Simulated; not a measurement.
# SbNaF6, PBE with spin-orbit coupling: a self-consistent calculation at fixed positions

Program: an electronic-structure code (development build), plane waves with its own PAW datasets. The cell matches entry 2101697 of the Crystallography Open Database, at 1.030 times its volume per atom.

## Input

Lengths are in Å, energies in eV and positions fractional. Keys for the starting density, mixing and convergence are left out.

```yaml
crystal:
  lattice:
    - [0.0, 4.140105, 4.140105]
    - [4.140105, 0.0, 4.140105]
    - [4.140105, 4.140105, 0.0]
  atoms:
    - { symbol: Sb, position: [0.0, 0.0, 0.0] }
    - { symbol: Na, position: [0.5, 0.5, 0.5] }
    - { symbol: F, position: [0.774, 0.226, 0.226] }
    - { symbol: F, position: [0.226, 0.774, 0.226] }
    - { symbol: F, position: [0.226, 0.774, 0.774] }
    - { symbol: F, position: [0.774, 0.226, 0.774] }
    - { symbol: F, position: [0.226, 0.226, 0.774] }
    - { symbol: F, position: [0.774, 0.774, 0.226] }
kpoints:
  mp_grid: { grid: [4, 4, 4], shift: [0.0, 0.0, 0.0] }
magnetization:
  noncollinear: true
  spin_orbit: true
scf:
  occupations: { method: cold, width: 0.044 }
hamiltonian:
  pseudopotentials: { kind: paw_fr }
  xc: pbe
basis:
  ecutwfc: 420
```

## Result

- Free energy: -12826.6910 eV per cell, -1603.3364 eV per atom (its zero depends on the PAW datasets)
- Energy extrapolated to zero smearing: -12826.6910 eV per cell
- Valence electrons: 66
- k-points at the start of the run: 8
- Spin: spinor wavefunctions, with every site's spin moment under 0.01 μB

Electrons near each atom are the smooth valence density's integral over a sphere (radii in Å: Sb 1.40, Na 1.40, F 0.96). The spheres may overlap, only waves up to 11 Å⁻¹ are summed, and the values aren't ionic charges.

| Atom | Electrons |
|---|---|
| Sb 1 | 14.60 |
| Na 2 | 8.37 |
| F 3 | 6.76 |
| F 4 | 6.76 |
| F 5 | 6.76 |
| F 6 | 6.76 |
| F 7 | 6.76 |
| F 8 | 6.76 |

Long-wave Fourier components of the smooth valence density, as its integral over the cell times exp(-iG·r), in electrons:

| h k l | d, Å | Re | Im |
|---|---|---|---|
| 0 0 1 | 4.781 | 9.45 | 0.00 |
| 0 1 0 | 4.781 | 9.45 | 0.00 |
| 1 0 0 | 4.781 | 9.45 | 0.00 |
| 1 1 1 | 4.781 | 9.45 | 0.00 |
| 0 1 1 | 4.140 | 30.9 | 0.00 |
| 1 0 1 | 4.140 | 30.9 | 0.00 |
| 1 1 0 | 4.140 | 30.9 | 0.00 |
| 0 1 -1 | 2.928 | 5.22 | 0.00 |
| 1 0 -1 | 2.928 | 5.22 | 0.00 |
| 1 1 2 | 2.928 | 5.22 | 0.00 |
| 1 2 1 | 2.928 | 5.22 | 0.00 |
| 1 -1 0 | 2.928 | 5.22 | 0.00 |
| 2 1 1 | 2.928 | 5.22 | 0.00 |
| 0 0 2 | 2.390 | -13.8 | 0.00 |

This state isn't known to be the ground state.
